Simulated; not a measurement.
# TmBi2O4I, r2SCAN: a self-consistent calculation at fixed positions

Program: an electronic-structure code (development build), plane waves with its own PAW datasets. The cell is a known structure type with other elements put in, at an estimated volume. It was generated, and needn't be a real material.

## Input

Lengths are in Å, energies in eV and positions fractional. Keys for the starting density, mixing and convergence are left out.

```yaml
crystal:
  lattice:
    - [3.926193, 0.0, 0.0]
    - [0.0, 3.926193, 0.0]
    - [0.0, 0.0, 9.47546]
  atoms:
    - { symbol: Tm, position: [0.0, 0.0, 0.0] }
    - { symbol: Bi, position: [0.5, 0.5, 0.7344] }
    - { symbol: Bi, position: [0.5, 0.5, 0.2656] }
    - { symbol: O, position: [0.5, 0.0, 0.847] }
    - { symbol: O, position: [0.0, 0.5, 0.847] }
    - { symbol: O, position: [0.5, 0.0, 0.153] }
    - { symbol: O, position: [0.0, 0.5, 0.153] }
    - { symbol: I, position: [0.0, 0.0, 0.5] }
kpoints:
  mp_grid: { grid: [5, 5, 2], shift: [0.0, 0.0, 0.5] }
magnetization:
  spin_polarized: false
scf:
  occupations: { method: fermi_dirac }
  lower_state_search: standard
hamiltonian:
  pseudopotentials: { kind: paw }
  xc: r2scan
basis:
  ecutwfc: 500
```

## Result

- Free energy: -47551.1903 eV per cell, -5943.8988 eV per atom (its zero depends on the PAW datasets)
- Energy extrapolated to zero smearing: -47551.0148 eV per cell
- Valence electrons: 94
- k-points at the start of the run: 6
- Spin: not polarised

Electrons near each atom are the smooth valence density's integral over a sphere (radii in Å: Tm 1.40, Bi 1.40, O 0.95, I 1.40). The spheres may overlap, only waves up to 11 Å⁻¹ are summed, and the values aren't ionic charges.

| Atom | Electrons |
|---|---|
| Tm 1 | 20.71 |
| Bi 2 | 12.73 |
| Bi 3 | 12.73 |
| O 4 | 5.69 |
| O 5 | 5.69 |
| O 6 | 5.69 |
| O 7 | 5.69 |
| I 8 | 15.16 |

Long-wave Fourier components of the smooth valence density, as its integral over the cell times exp(-iG·r), in electrons:

| h k l | d, Å | Re | Im |
|---|---|---|---|
| 0 0 1 | 9.476 | 16.5 | 0.00 |
| 0 0 2 | 4.738 | 3.43 | 0.00 |
| 0 1 0 | 3.926 | 10.6 | 0.00 |
| 1 0 0 | 3.926 | 10.6 | 0.00 |
| 0 1 1 | 3.627 | 7.51 | 0.00 |
| 0 1 -1 | 3.627 | 7.51 | 0.00 |
| 1 0 1 | 3.627 | 7.51 | 0.00 |
| 1 0 -1 | 3.627 | 7.51 | 0.00 |
| 0 0 3 | 3.159 | -7.70 | 0.00 |
| 0 1 2 | 3.023 | 41.4 | 0.00 |
| 0 1 -2 | 3.023 | 41.4 | 0.00 |
| 1 0 2 | 3.023 | 41.4 | 0.00 |
| 1 0 -2 | 3.023 | 41.4 | 0.00 |
| 1 1 0 | 2.776 | 21.5 | 0.00 |

This state isn't known to be the ground state.
